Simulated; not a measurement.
# Ge2W2Sc2, r2SCAN: a self-consistent calculation at fixed positions

Program: an electronic-structure code (development build), plane waves with its own PAW datasets. The cell is a known structure type with other elements put in, at an estimated volume. It was generated, and needn't be a real material.

## Input

Lengths are in Å, energies in eV and positions fractional. Keys for the starting density, mixing and convergence are left out.

```yaml
crystal:
  lattice:
    - [0.0, 3.88625169, 0.0]
    - [3.88625169, 0.0, 0.0]
    - [1.94312634, 1.94312634, -7.38722439]
  atoms:
    - { symbol: Ge, position: [0.1268, 0.1268, 0.7464] }
    - { symbol: Ge, position: [0.8732, 0.8732, 0.2536] }
    - { symbol: W, position: [0.5, 0.0, 0.0] }
    - { symbol: W, position: [0.0, 0.5, 0.0] }
    - { symbol: Sc, position: [0.3251, 0.3251, 0.3498] }
    - { symbol: Sc, position: [0.6749, 0.6749, 0.6502] }
kpoints:
  mp_grid: { grid: [5, 5, 3], shift: [0.5, 0.5, 0.0] }
magnetization:
  spin_polarized: false
scf:
  occupations: { method: cold, width: 0.0444 }
  lower_state_search: "off"
hamiltonian:
  pseudopotentials: { kind: paw }
  xc: r2scan
basis:
  ecutwfc: 500
```

## Result

- Free energy: -33684.1995 eV per cell, -5614.0333 eV per atom (its zero depends on the PAW datasets)
- Energy extrapolated to zero smearing: -33684.1990 eV per cell
- Valence electrons: 78
- k-points at the start of the run: 24
- Spin: not polarised

Electrons near each atom are the smooth valence density's integral over a sphere (radii in Å: Ge 1.40, W 1.40, Sc 1.40). The spheres may overlap, only waves up to 11 Å⁻¹ are summed, and the values aren't ionic charges.

| Atom | Electrons |
|---|---|
| Ge 1 | 13.35 |
| Ge 2 | 13.35 |
| W 3 | 12.53 |
| W 4 | 12.53 |
| Sc 5 | 9.44 |
| Sc 6 | 9.44 |

Long-wave Fourier components of the smooth valence density, as its integral over the cell times exp(-iG·r), in electrons:

| h k l | d, Å | Re | Im |
|---|---|---|---|
| 0 0 1 | 7.387 | 12.8 | 0.00 |
| 0 1 0 | 3.758 | 8.35 | 0.00 |
| 1 0 0 | 3.758 | 8.35 | 0.00 |
| 0 1 1 | 3.758 | 8.35 | 0.00 |
| 1 0 1 | 3.758 | 8.35 | 0.00 |
| 0 0 2 | 3.694 | -8.23 | 0.00 |
| 0 1 2 | 3.051 | -1.82 | 0.00 |
| 0 1 -1 | 3.051 | -1.83 | 0.00 |
| 1 0 2 | 3.051 | -1.82 | 0.00 |
| 1 0 -1 | 3.051 | -1.83 | 0.00 |
| 1 -1 0 | 2.748 | 16.9 | 0.00 |
| 1 1 1 | 2.748 | 16.9 | 0.00 |
| 1 -1 1 | 2.576 | -18.8 | 0.00 |
| 1 -1 -1 | 2.576 | -18.8 | 0.00 |

This state isn't known to be the ground state.
